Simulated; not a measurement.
# BiRb2NaF6, PBE: a self-consistent calculation at fixed positions

Program: an electronic-structure code (development build), plane waves with its own PAW datasets. The cell is strained, with displaced atoms. It was generated, and needn't be a real material.

## Input

Lengths are in Å, energies in eV and positions fractional. Keys for the starting density, mixing and convergence are left out.

```yaml
crystal:
  lattice:
    - [-0.217636, 4.515429, 4.530574]
    - [4.221431, -0.125444, 4.438382]
    - [4.194764, 4.396571, -0.098777]
  atoms:
    - { symbol: Bi, position: [0.000411, 0.983483, 0.982594] }
    - { symbol: Rb, position: [0.253391, 0.262671, 0.248344] }
    - { symbol: Rb, position: [0.784186, 0.7354, 0.756417] }
    - { symbol: Na, position: [0.486041, 0.524908, 0.510013] }
    - { symbol: F, position: [0.758304, 0.238034, 0.251841] }
    - { symbol: F, position: [0.225922, 0.78339, 0.220746] }
    - { symbol: F, position: [0.241887, 0.765732, 0.747084] }
    - { symbol: F, position: [0.744798, 0.240882, 0.783855] }
    - { symbol: F, position: [0.259115, 0.233223, 0.738176] }
    - { symbol: F, position: [0.748713, 0.759394, 0.246452] }
kpoints:
  mp_grid: { grid: [4, 4, 4], shift: [0.5, 0.5, 0.5] }
magnetization:
  spin_polarized: false
scf:
  occupations: { method: fermi_dirac }
  lower_state_search: "off"
hamiltonian:
  pseudopotentials: { kind: paw }
  xc: pbe
basis:
  ecutwfc: 420
```

## Result

- Free energy: -25276.0612 eV per cell, -2527.6061 eV per atom (its zero depends on the PAW datasets)
- Energy extrapolated to zero smearing: -25276.0612 eV per cell
- Valence electrons: 84
- k-points at the start of the run: 32
- Spin: not polarised

Electrons near each atom are the smooth valence density's integral over a sphere (radii in Å: Bi 1.40, Rb 1.40, Na 1.40, F 0.96). The spheres may overlap, only waves up to 11 Å⁻¹ are summed, and the values aren't ionic charges.

| Atom | Electrons |
|---|---|
| Bi 1 | 13.08 |
| Rb 2 | 7.45 |
| Rb 3 | 7.45 |
| Na 4 | 8.46 |
| F 5 | 6.70 |
| F 6 | 6.73 |
| F 7 | 6.80 |
| F 8 | 6.74 |
| F 9 | 6.69 |
| F 10 | 6.72 |

Long-wave Fourier components of the smooth valence density, as its integral over the cell times exp(-iG·r), in electrons:

| h k l | d, Å | Re | Im |
|---|---|---|---|
| 1 0 0 | 5.310 | 6.03 | -0.72 |
| 0 1 0 | 5.163 | 6.50 | 2.13 |
| 0 0 1 | 5.120 | 5.90 | 1.61 |
| 1 1 1 | 4.968 | 5.69 | 3.35 |
| 1 1 0 | 4.531 | 18.9 | 2.00 |
| 1 0 1 | 4.513 | 19.6 | 2.31 |
| 0 1 1 | 4.309 | 18.3 | 0.53 |
| 1 -1 0 | 3.207 | 12.7 | -2.88 |
| 0 1 -1 | 3.203 | 13.3 | 0.28 |
| 2 1 1 | 3.192 | 12.5 | -2.16 |
| 1 0 -1 | 3.192 | 12.4 | 1.26 |
| 1 2 1 | 3.057 | 11.6 | -1.86 |
| 1 1 2 | 3.034 | 11.8 | 1.27 |
| 2 1 0 | 2.764 | -0.18 | 0.78 |

This state isn't known to be the ground state.
